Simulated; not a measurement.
# Rh9Ta3, LDA: a self-consistent calculation at fixed positions

Program: an electronic-structure code (development build), plane waves with its own PAW datasets. The cell is a slab in vacuum. It was generated, and needn't be a real material.

## Input

Lengths are in Å, energies in eV and positions fractional. Keys for the starting density, mixing and convergence are left out.

```yaml
crystal:
  lattice:
    - [3.979079, 0.0, 0.0]
    - [0.010464, -3.745639, 0.0]
    - [0.0, 0.0, 19.902647]
  atoms:
    - { symbol: Rh, position: [0.504366, 0.034934, 0.140829] }
    - { symbol: Rh, position: [0.484347, 0.08646, 0.341052] }
    - { symbol: Rh, position: [0.483455, 0.102964, 0.539147] }
    - { symbol: Rh, position: [0.960343, 0.485756, 0.146166] }
    - { symbol: Rh, position: [0.981161, 0.562929, 0.347283] }
    - { symbol: Rh, position: [0.04398, 0.605169, 0.538823] }
    - { symbol: Rh, position: [0.51517, 0.541531, 0.055996] }
    - { symbol: Rh, position: [0.540484, 0.550306, 0.244301] }
    - { symbol: Rh, position: [0.511476, 0.589322, 0.433604] }
    - { symbol: Ta, position: [0.966774, 0.985158, 0.051567] }
    - { symbol: Ta, position: [0.022776, 0.049427, 0.244285] }
    - { symbol: Ta, position: [0.993573, 0.116207, 0.439819] }
kpoints:
  mp_grid: { grid: [5, 5, 1], shift: [0.0, 0.5, 0.0] }
magnetization:
  spin_polarized: false
scf:
  occupations: { method: fermi_dirac }
  lower_state_search: "off"
hamiltonian:
  pseudopotentials: { kind: paw }
  xc: lda
basis:
  ecutwfc: 420
```

## Result

- Free energy: -85555.1078 eV per cell, -7129.5923 eV per atom (its zero depends on the PAW datasets)
- Energy extrapolated to zero smearing: -85554.9253 eV per cell
- Valence electrons: 192
- k-points at the start of the run: 13
- Spin: not polarised

Electrons near each atom are the smooth valence density's integral over a sphere (radii in Å: Rh 1.40, Ta 1.40). The spheres may overlap, only waves up to 11 Å⁻¹ are summed, and the values aren't ionic charges.

| Atom | Electrons |
|---|---|
| Rh 1 | 16.67 |
| Rh 2 | 16.57 |
| Rh 3 | 16.17 |
| Rh 4 | 16.70 |
| Rh 5 | 16.63 |
| Rh 6 | 16.20 |
| Rh 7 | 16.57 |
| Rh 8 | 16.53 |
| Rh 9 | 16.56 |
| Ta 10 | 11.26 |
| Ta 11 | 11.29 |
| Ta 12 | 11.37 |

Long-wave Fourier components of the smooth valence density, as its integral over the cell times exp(-iG·r), in electrons:

| h k l | d, Å | Re | Im |
|---|---|---|---|
| 0 0 1 | 19.903 | -28.8 | -97.0 |
| 0 0 2 | 9.951 | 22.3 | -16.3 |
| 0 0 3 | 6.634 | -19.1 | -19.5 |
| 0 0 4 | 4.976 | -1.79 | -26.7 |
| 0 0 5 | 3.981 | -8.97 | 13.0 |
| 1 0 0 | 3.979 | -13.9 | 5.30 |
| 1 0 1 | 3.902 | 6.47 | 16.4 |
| 1 0 -1 | 3.902 | -8.77 | 0.30 |
| 0 1 0 | 3.746 | -13.7 | 1.25 |
| 1 0 2 | 3.695 | 0.10 | -2.89 |
| 1 0 -2 | 3.695 | -3.70 | -4.85 |
| 0 1 1 | 3.681 | -0.04 | 9.65 |
| 0 1 -1 | 3.681 | 2.06 | -7.65 |
| 0 1 2 | 3.506 | -1.90 | 2.52 |

This state isn't known to be the ground state.
